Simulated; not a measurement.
# Cu2S2Zn2Pd2, r2SCAN +U: a self-consistent calculation at fixed positions

Program: an electronic-structure code (development build), plane waves with its own PAW datasets. The cell is a known structure type with other elements put in, at an estimated volume. It was generated, and needn't be a real material.

## Input

Lengths are in Å, energies in eV and positions fractional. Keys for the starting density, mixing and convergence are left out.

```yaml
crystal:
  lattice:
    - [4.09457147, 0.0, 0.0]
    - [0.0, 4.09457147, 0.0]
    - [0.0, 0.0, 9.26177404]
  atoms:
    - { symbol: Cu, position: [0.75, 0.25, 0.5], spin: 1.0 }
    - { symbol: Cu, position: [0.25, 0.75, 0.5], spin: 1.0 }
    - { symbol: S, position: [0.25, 0.25, 0.3442] }
    - { symbol: S, position: [0.75, 0.75, 0.6558] }
    - { symbol: Zn, position: [0.25, 0.75, 0.0] }
    - { symbol: Zn, position: [0.75, 0.25, 0.0] }
    - { symbol: Pd, position: [0.25, 0.25, 0.9256], spin: -1.0 }
    - { symbol: Pd, position: [0.75, 0.75, 0.0744], spin: -1.0 }
kpoints:
  mp_grid: { grid: [5, 5, 2], shift: [0.0, 0.0, 0.5] }
magnetization:
  spin_polarized: true
  magnetic_field: 10.47
scf:
  occupations: { method: cold, width: 0.0433 }
hamiltonian:
  pseudopotentials: { kind: paw }
  xc: r2scan
  hubbard:
    projectors: all-electron-ortho-atomic
    sites:
      - { species: Cu, l: d, u_eff: 1.53 }
      - { species: Pd, l: d, u_eff: 1.73 }
basis:
  ecutwfc: 500
```

## Result

- Free energy: -35691.3687 eV per cell, -4461.4211 eV per atom (its zero depends on the PAW datasets)
- Energy extrapolated to zero smearing: -35691.3696 eV per cell
- Valence electrons: 110
- k-points at the start of the run: 6
- Spin: collinear
- Total spin moment of the cell: about 0.5 μB

Electrons near each atom are the smooth valence density's integral over a sphere (radii in Å: Cu 1.40, S 1.32, Zn 1.40, Pd 1.40). The spheres may overlap, only waves up to 11 Å⁻¹ are summed, and the values aren't ionic charges. The spin moments are the program's own, from other spheres that don't overlap.

| Atom | Electrons | Spin moment, μB |
|---|---|---|
| Cu 1 | 18.24 | 0.10 |
| Cu 2 | 18.24 | 0.10 |
| S 3 | 5.18 | 0.11 |
| S 4 | 5.18 | 0.11 |
| Zn 5 | 12.55 | 0.00 |
| Zn 6 | 12.55 | 0.00 |
| Pd 7 | 17.91 | 0.01 |
| Pd 8 | 17.91 | 0.01 |

Long-wave Fourier components of the smooth valence density, as its integral over the cell times exp(-iG·r), in electrons:

| h k l | d, Å | Re | Im |
|---|---|---|---|
| 0 0 1 | 9.262 | 10.5 | 0.00 |
| 0 0 2 | 4.631 | 68.2 | 0.00 |
| 0 1 1 | 3.745 | 6.18 | 0.00 |
| 0 1 -1 | 3.745 | -6.18 | 0.00 |
| 1 0 1 | 3.745 | 6.18 | 0.00 |
| 1 0 -1 | 3.745 | -6.18 | 0.00 |
| 0 0 3 | 3.087 | -2.62 | 0.00 |
| 0 1 2 | 3.067 | 24.0 | 0.00 |
| 0 1 -2 | 3.067 | -24.0 | 0.00 |
| 1 0 2 | 3.067 | 24.0 | 0.00 |
| 1 0 -2 | 3.067 | -24.0 | 0.00 |
| 1 1 0 | 2.895 | 17.5 | 0.00 |
| 1 -1 0 | 2.895 | -17.5 | 0.00 |
| 1 1 1 | 2.763 | -29.0 | 0.00 |

This state isn't known to be the ground state.
